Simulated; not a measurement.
# Se3Bi2, a composed functional: a self-consistent calculation at fixed positions

Program: an electronic-structure code (development build), plane waves with its own PAW datasets. The cell is strained, with displaced atoms. It was generated, and needn't be a real material.

## Input

Lengths are in Å, energies in eV and positions fractional. Keys for the starting density, mixing and convergence are left out.

```yaml
crystal:
  lattice:
    - [0.816692, -3.883519, -0.006716]
    - [0.770592, -1.869158, -3.384953]
    - [8.551104, 3.879903, 0.133141]
  atoms:
    - { symbol: Se, position: [0.351778, 0.832087, 0.598191] }
    - { symbol: Se, position: [0.63409, 0.213424, 0.423752] }
    - { symbol: Se, position: [0.963006, 0.008439, 0.965955] }
    - { symbol: Bi, position: [0.875102, 0.599364, 0.209886] }
    - { symbol: Bi, position: [0.166506, 0.371525, 0.789993] }
kpoints:
  mp_grid: { grid: [5, 5, 2], shift: [0.5, 0.0, 0.0] }
magnetization:
  spin_polarized: false
scf:
  occupations: { method: fermi_dirac, width: 0.0705 }
  lower_state_search: "off"
hamiltonian:
  pseudopotentials: { kind: paw }
  xc: { exchange: r2scan, correlation: pbesol }
basis:
  ecutwfc: 500
```

## Result

- Free energy: -41303.8606 eV per cell, -8260.7721 eV per atom (its zero depends on the PAW datasets)
- Energy extrapolated to zero smearing: -41303.8586 eV per cell
- Valence electrons: 78
- k-points at the start of the run: 26
- Spin: not polarised

Electrons near each atom are the smooth valence density's integral over a sphere (radii in Å: Se 1.40, Bi 1.40). The spheres may overlap, only waves up to 11 Å⁻¹ are summed, and the values aren't ionic charges.

| Atom | Electrons |
|---|---|
| Se 1 | 15.12 |
| Se 2 | 14.94 |
| Se 3 | 15.15 |
| Bi 4 | 12.64 |
| Bi 5 | 12.79 |

Long-wave Fourier components of the smooth valence density, as its integral over the cell times exp(-iG·r), in electrons:

| h k l | d, Å | Re | Im |
|---|---|---|---|
| 0 0 1 | 9.126 | -4.23 | 5.02 |
| 0 0 2 | 4.563 | 5.06 | 3.85 |
| 1 1 0 | 3.396 | 5.67 | 1.61 |
| 1 0 -1 | 3.393 | 4.07 | 2.02 |
| 0 1 0 | 3.386 | 6.86 | -2.98 |
| 1 1 -1 | 3.344 | -9.46 | 0.24 |
| 1 0 0 | 3.329 | 7.12 | 0.62 |
| 0 1 1 | 3.278 | 1.07 | 6.35 |
| 0 1 -1 | 3.081 | 1.40 | -4.48 |
| 1 0 -2 | 3.050 | 5.05 | 1.33 |
| 1 1 1 | 3.043 | 4.04 | 4.40 |
| 0 0 3 | 3.042 | -0.32 | 6.25 |
| 1 1 -2 | 2.934 | 46.5 | -2.44 |
| 1 0 1 | 2.916 | 43.8 | 2.39 |

This state isn't known to be the ground state.
